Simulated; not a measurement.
# Os4Rh4P4, PBE with spin-orbit coupling: a self-consistent calculation at fixed positions

Program: an electronic-structure code (development build), plane waves with its own PAW datasets. The cell is a known structure type with other elements put in, at an estimated volume. It was generated, and needn't be a real material.

## Input

Lengths are in Å, energies in eV and positions fractional. Keys for the starting density, mixing and convergence are left out.

```yaml
crystal:
  lattice:
    - [5.85913, 0.0, 0.0]
    - [0.0, 3.708736, 0.0]
    - [0.0, 0.0, 6.959079]
  atoms:
    - { symbol: Os, position: [0.86, 0.25, 0.06] }
    - { symbol: Os, position: [0.64, 0.75, 0.56] }
    - { symbol: Os, position: [0.36, 0.25, 0.44] }
    - { symbol: Os, position: [0.14, 0.75, 0.94] }
    - { symbol: Rh, position: [0.97, 0.25, 0.677] }
    - { symbol: Rh, position: [0.53, 0.75, 0.177] }
    - { symbol: Rh, position: [0.47, 0.25, 0.823] }
    - { symbol: Rh, position: [0.03, 0.75, 0.323] }
    - { symbol: P, position: [0.247, 0.25, 0.121] }
    - { symbol: P, position: [0.253, 0.75, 0.621] }
    - { symbol: P, position: [0.747, 0.25, 0.379] }
    - { symbol: P, position: [0.753, 0.75, 0.879] }
kpoints:
  mp_grid: { grid: [3, 5, 3], shift: [0.5, 0.5, 0.5] }
magnetization:
  noncollinear: true
  spin_orbit: true
scf:
  occupations: { method: fermi_dirac }
hamiltonian:
  pseudopotentials: { kind: paw_fr }
  xc: pbe
total_charge: -1
basis:
  ecutwfc: 420
```

## Result

- Free energy: -74275.9928 eV per cell, -6189.6661 eV per atom (its zero depends on the PAW datasets)
- Energy extrapolated to zero smearing: -74275.8888 eV per cell
- Valence electrons: 153
- k-points at the start of the run: 12
- Spin: spinor wavefunctions, with every site's spin moment under 0.01 μB

Electrons near each atom are the smooth valence density's integral over a sphere (radii in Å: Os 1.40, Rh 1.40, P 1.39). The spheres may overlap, only waves up to 11 Å⁻¹ are summed, and the values aren't ionic charges.

| Atom | Electrons |
|---|---|
| Os 1 | 15.65 |
| Os 2 | 15.65 |
| Os 3 | 15.65 |
| Os 4 | 15.65 |
| Rh 5 | 16.65 |
| Rh 6 | 16.65 |
| Rh 7 | 16.65 |
| Rh 8 | 16.65 |
| P 9 | 5.84 |
| P 10 | 5.84 |
| P 11 | 5.84 |
| P 12 | 5.84 |

Long-wave Fourier components of the smooth valence density, as its integral over the cell times exp(-iG·r), in electrons:

| h k l | d, Å | Re | Im |
|---|---|---|---|
| 1 0 1 | 4.482 | 5.47 | 0.00 |
| 1 0 -1 | 4.482 | 5.47 | 0.00 |
| 0 0 2 | 3.479 | 1.82 | 0.00 |
| 0 1 1 | 3.273 | 20.8 | 0.00 |
| 0 1 -1 | 3.273 | -20.8 | 0.00 |
| 1 0 2 | 2.992 | 18.6 | 0.00 |
| 1 0 -2 | 2.992 | -18.6 | 0.00 |
| 2 0 0 | 2.930 | 25.9 | 0.00 |
| 1 1 1 | 2.857 | 16.8 | 0.00 |
| 1 1 -1 | 2.857 | 16.8 | 0.00 |
| 1 -1 1 | 2.857 | -16.8 | 0.00 |
| 1 -1 -1 | 2.857 | -16.8 | 0.00 |
| 2 0 1 | 2.700 | -1.36 | 0.00 |
| 2 0 -1 | 2.700 | 1.36 | 0.00 |

This state isn't known to be the ground state.
